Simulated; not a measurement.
# Se4SnCdCu2, PBE: a self-consistent calculation at fixed positions

Program: an electronic-structure code (development build), plane waves with its own PAW datasets. The cell is strained, with displaced atoms. It was generated, and needn't be a real material.

## Input

Lengths are in Å, energies in eV and positions fractional. Keys for the starting density, mixing and convergence are left out.

```yaml
crystal:
  lattice:
    - [-0.193903, 5.83705, -0.146255]
    - [5.504834, -0.193903, 0.121154]
    - [2.537048, 2.964526, -5.701447]
  atoms:
    - { symbol: Se, position: [0.386786, 0.357589, 0.733102] }
    - { symbol: Se, position: [0.587162, 0.154086, 0.291386] }
    - { symbol: Se, position: [0.822248, 0.878843, 0.716694] }
    - { symbol: Se, position: [0.081231, 0.604548, 0.298079] }
    - { symbol: Sn, position: [0.521271, 0.52393, 0.99959] }
    - { symbol: Cd, position: [0.97885, 0.003335, 0.977984] }
    - { symbol: Cu, position: [0.73033, 0.176353, 0.509259] }
    - { symbol: Cu, position: [0.218489, 0.734033, 0.482001] }
kpoints:
  mp_grid: { grid: [4, 4, 3], shift: [0.5, 0.0, 0.5] }
magnetization:
  spin_polarized: false
scf:
  occupations: { method: fermi_dirac, width: 0.0129 }
  lower_state_search: "off"
hamiltonian:
  pseudopotentials: { kind: paw }
  xc: pbe
basis:
  ecutwfc: 420
```

## Result

- Free energy: -49404.5470 eV per cell, -6175.5684 eV per atom (its zero depends on the PAW datasets)
- Energy extrapolated to zero smearing: -49404.5470 eV per cell
- Valence electrons: 136
- k-points at the start of the run: 24
- Spin: not polarised

Electrons near each atom are the smooth valence density's integral over a sphere (radii in Å: Se 1.40, Sn 1.40, Cd 1.40, Cu 1.40). The spheres may overlap, only waves up to 11 Å⁻¹ are summed, and the values aren't ionic charges.

| Atom | Electrons |
|---|---|
| Se 1 | 15.12 |
| Se 2 | 15.42 |
| Se 3 | 15.72 |
| Se 4 | 15.36 |
| Sn 5 | 12.57 |
| Cd 6 | 18.77 |
| Cu 7 | 19.38 |
| Cu 8 | 18.81 |

Long-wave Fourier components of the smooth valence density, as its integral over the cell times exp(-iG·r), in electrons:

| h k l | d, Å | Re | Im |
|---|---|---|---|
| 0 0 1 | 5.680 | -18.1 | 2.17 |
| 1 0 1 | 5.285 | -2.13 | -0.85 |
| 1 0 0 | 5.083 | 3.00 | 7.68 |
| 0 1 0 | 5.024 | 10.2 | -1.19 |
| 0 1 1 | 4.868 | 1.46 | 6.14 |
| 1 -1 0 | 4.135 | -5.66 | 1.49 |
| 1 1 1 | 3.868 | -2.82 | -22.6 |
| 1 -1 1 | 3.450 | 46.8 | 46.9 |
| 1 0 2 | 3.246 | 17.5 | 5.97 |
| 1 -1 -1 | 3.245 | 62.8 | -45.6 |
| 1 1 2 | 3.202 | 50.4 | -23.5 |
| 1 1 0 | 3.192 | 39.9 | 55.7 |
| 0 1 -1 | 3.178 | -0.81 | -6.60 |
| 1 0 -1 | 3.107 | 8.57 | 3.79 |

This state isn't known to be the ground state.
